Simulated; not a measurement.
# V4Cl4O4, PBE: a self-consistent calculation at fixed positions

Program: an electronic-structure code (development build), plane waves with its own PAW datasets. The cell is strained, with displaced atoms. It was generated, and needn't be a real material.

## Input

Lengths are in Å, energies in eV and positions fractional. Keys for the starting density, mixing and convergence are left out.

```yaml
crystal:
  lattice:
    - [3.774554, -0.076123, -0.030269]
    - [-0.132913, 6.758838, -0.107269]
    - [-0.063341, -0.12856, 7.606315]
  atoms:
    - { symbol: V, position: [0.990846, 0.262157, 0.118872] }
    - { symbol: V, position: [0.98944, 0.754986, 0.116576] }
    - { symbol: V, position: [0.508157, 0.994716, 0.892997] }
    - { symbol: V, position: [0.477273, 0.498375, 0.885446] }
    - { symbol: Cl, position: [0.005859, 0.999754, 0.329926] }
    - { symbol: Cl, position: [0.986063, 0.520892, 0.31859] }
    - { symbol: Cl, position: [0.519918, 0.251006, 0.677792] }
    - { symbol: Cl, position: [0.491598, 0.75134, 0.675219] }
    - { symbol: O, position: [0.005518, 0.00423, 0.957136] }
    - { symbol: O, position: [0.995052, 0.497787, 0.95397] }
    - { symbol: O, position: [0.503408, 0.248176, 0.050311] }
    - { symbol: O, position: [0.493966, 0.749887, 0.054285] }
kpoints:
  mp_grid: { grid: [5, 3, 3], shift: [0.5, 0.0, 0.5] }
magnetization:
  spin_polarized: false
scf:
  occupations: { method: fermi_dirac }
  lower_state_search: "off"
hamiltonian:
  pseudopotentials: { kind: paw }
  xc: pbe
basis:
  ecutwfc: 420
```

## Result

- Free energy: -18246.4697 eV per cell, -1520.5391 eV per atom (its zero depends on the PAW datasets)
- Energy extrapolated to zero smearing: -18246.1286 eV per cell
- Valence electrons: 104
- k-points at the start of the run: 23
- Spin: not polarised

Electrons near each atom are the smooth valence density's integral over a sphere (radii in Å: V 1.40, Cl 1.28, O 0.95). The spheres may overlap, only waves up to 11 Å⁻¹ are summed, and the values aren't ionic charges.

| Atom | Electrons |
|---|---|
| V 1 | 12.69 |
| V 2 | 12.81 |
| V 3 | 12.69 |
| V 4 | 12.67 |
| Cl 5 | 6.28 |
| Cl 6 | 6.33 |
| Cl 7 | 6.28 |
| Cl 8 | 6.28 |
| O 9 | 5.75 |
| O 10 | 5.76 |
| O 11 | 5.75 |
| O 12 | 5.76 |

Long-wave Fourier components of the smooth valence density, as its integral over the cell times exp(-iG·r), in electrons:

| h k l | d, Å | Re | Im |
|---|---|---|---|
| 0 0 1 | 7.603 | 46.3 | -1.28 |
| 0 1 0 | 6.752 | -0.38 | 0.87 |
| 0 1 -1 | 5.134 | -1.00 | -0.26 |
| 0 1 1 | 4.967 | 0.33 | -0.38 |
| 0 0 2 | 3.801 | 10.5 | -1.04 |
| 1 0 0 | 3.772 | 0.11 | 0.78 |
| 1 0 -1 | 3.402 | -1.57 | 32.2 |
| 0 2 0 | 3.376 | -0.05 | 1.56 |
| 0 1 -2 | 3.361 | 1.62 | -0.70 |
| 1 0 1 | 3.356 | 0.86 | -32.0 |
| 1 -1 0 | 3.351 | -1.32 | 0.76 |
| 0 1 2 | 3.266 | 1.13 | 0.17 |
| 1 1 0 | 3.238 | 0.34 | 1.00 |
| 0 2 -1 | 3.124 | 0.92 | -12.5 |

This state isn't known to be the ground state.
